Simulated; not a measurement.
# TlCs2F6Bi, PBE: a self-consistent calculation at fixed positions

Program: an electronic-structure code (development build), plane waves with its own PAW datasets. The cell is strained, with displaced atoms. It was generated, and needn't be a real material.

## Input

Lengths are in Å, energies in eV and positions fractional. Keys for the starting density, mixing and convergence are left out.

```yaml
crystal:
  lattice:
    - [-0.039248, 4.948872, 4.846435]
    - [4.976887, 0.035569, 4.771618]
    - [5.03937, 4.936538, -0.026914]
  atoms:
    - { symbol: Tl, position: [0.501453, 0.507235, 0.488384] }
    - { symbol: Cs, position: [0.246875, 0.259558, 0.24395] }
    - { symbol: Cs, position: [0.757312, 0.752482, 0.739908] }
    - { symbol: F, position: [0.767825, 0.228481, 0.248495] }
    - { symbol: F, position: [0.242515, 0.759107, 0.240162] }
    - { symbol: F, position: [0.245502, 0.78679, 0.760691] }
    - { symbol: F, position: [0.769608, 0.227748, 0.781995] }
    - { symbol: F, position: [0.225095, 0.216441, 0.782341] }
    - { symbol: F, position: [0.764134, 0.773226, 0.235048] }
    - { symbol: Bi, position: [0.996457, 0.006408, 0.996232] }
kpoints:
  mp_grid: { grid: [3, 3, 3], shift: [0.5, 0.0, 0.5] }
magnetization:
  spin_polarized: false
scf:
  occupations: { method: fermi_dirac, width: 0.0109 }
  lower_state_search: "off"
hamiltonian:
  pseudopotentials: { kind: paw }
  xc: pbe
basis:
  ecutwfc: 420
```

## Result

- Free energy: -40039.9740 eV per cell, -4003.9974 eV per atom (its zero depends on the PAW datasets)
- Energy extrapolated to zero smearing: -40039.9740 eV per cell
- Valence electrons: 88
- k-points at the start of the run: 14
- Spin: not polarised

Electrons near each atom are the smooth valence density's integral over a sphere (radii in Å: Tl 1.40, Cs 1.40, F 0.96, Bi 1.40). The spheres may overlap, only waves up to 11 Å⁻¹ are summed, and the values aren't ionic charges.

| Atom | Electrons |
|---|---|
| Tl 1 | 11.16 |
| Cs 2 | 6.67 |
| Cs 3 | 6.67 |
| F 4 | 6.65 |
| F 5 | 6.66 |
| F 6 | 6.66 |
| F 7 | 6.68 |
| F 8 | 6.70 |
| F 9 | 6.68 |
| Bi 10 | 12.67 |

Long-wave Fourier components of the smooth valence density, as its integral over the cell times exp(-iG·r), in electrons:

| h k l | d, Å | Re | Im |
|---|---|---|---|
| 1 0 0 | 5.734 | 5.44 | 0.32 |
| 0 0 1 | 5.713 | 5.41 | -0.79 |
| 1 1 1 | 5.673 | 6.95 | -0.47 |
| 0 1 0 | 5.618 | 7.15 | 0.07 |
| 0 1 1 | 5.027 | 23.2 | 0.24 |
| 1 0 1 | 4.925 | 23.1 | 0.83 |
| 1 1 0 | 4.822 | 23.2 | -2.07 |
| 1 1 2 | 3.526 | 13.8 | 4.12 |
| 1 0 -1 | 3.516 | 13.5 | -1.60 |
| 1 -1 0 | 3.509 | 13.5 | 1.90 |
| 2 1 1 | 3.462 | 13.3 | -0.99 |
| 1 2 1 | 3.444 | 14.1 | 0.28 |
| 0 1 -1 | 3.428 | 13.4 | -4.55 |
| 0 1 2 | 3.033 | 1.51 | -0.61 |

This state isn't known to be the ground state.
